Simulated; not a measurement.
# N2Pr2Cs2, r2SCAN: a self-consistent calculation at fixed positions

Program: an electronic-structure code (development build), plane waves with its own PAW datasets. The cell is a known structure type with other elements put in, at an estimated volume. It was generated, and needn't be a real material.

## Input

Lengths are in Å, energies in eV and positions fractional. Keys for the starting density, mixing and convergence are left out.

```yaml
crystal:
  lattice:
    - [4.343808, 0.0, 0.0]
    - [0.0, 4.343808, 0.0]
    - [0.0, 0.0, 8.755902]
  atoms:
    - { symbol: "N", position: [0.0, 0.0, 0.0] }
    - { symbol: "N", position: [0.5, 0.5, 0.0] }
    - { symbol: Pr, position: [0.0, 0.5, 0.144] }
    - { symbol: Pr, position: [0.5, 0.0, 0.856] }
    - { symbol: Cs, position: [0.0, 0.5, 0.65] }
    - { symbol: Cs, position: [0.5, 0.0, 0.35] }
kpoints:
  mp_grid: { grid: [4, 4, 2], shift: [0.0, 0.0, 0.5] }
magnetization:
  spin_polarized: false
scf:
  occupations: { method: fermi_dirac }
  lower_state_search: standard
hamiltonian:
  pseudopotentials: { kind: paw }
  xc: r2scan
basis:
  ecutwfc: 500
```

## Result

- Free energy: -26038.2417 eV per cell, -4339.7070 eV per atom (its zero depends on the PAW datasets)
- Energy extrapolated to zero smearing: -26037.9037 eV per cell
- Valence electrons: 54
- k-points at the start of the run: 16 (the crystal's symmetry wasn't imposed)
- Spin: not polarised

Electrons near each atom are the smooth valence density's integral over a sphere (radii in Å: N 1.02, Pr 1.40, Cs 1.40). The spheres may overlap, only waves up to 11 Å⁻¹ are summed, and the values aren't ionic charges.

| Atom | Electrons |
|---|---|
| N 1 | 4.67 |
| N 2 | 4.67 |
| Pr 3 | 10.44 |
| Pr 4 | 10.44 |
| Cs 5 | 6.72 |
| Cs 6 | 6.72 |

Long-wave Fourier components of the smooth valence density, as its integral over the cell times exp(-iG·r), in electrons:

| h k l | d, Å | Re | Im |
|---|---|---|---|
| 0 0 1 | 8.756 | 15.0 | 0.00 |
| 0 0 2 | 4.378 | 1.76 | 0.00 |
| 0 1 1 | 3.891 | 0.00 | 4.75 |
| 0 1 -1 | 3.891 | 0.00 | -4.74 |
| 1 0 1 | 3.891 | 0.00 | -4.75 |
| 1 0 -1 | 3.891 | 0.00 | 4.74 |
| 0 1 2 | 3.083 | 0.00 | 17.1 |
| 0 1 -2 | 3.083 | 0.00 | -17.1 |
| 1 0 2 | 3.083 | 0.00 | -17.1 |
| 1 0 -2 | 3.083 | 0.00 | 17.1 |
| 1 1 0 | 3.071 | -10.5 | 0.00 |
| 1 -1 0 | 3.071 | -10.6 | 0.00 |
| 0 0 3 | 2.919 | 2.31 | 0.00 |
| 1 1 1 | 2.898 | 3.47 | 0.00 |

This state isn't known to be the ground state.
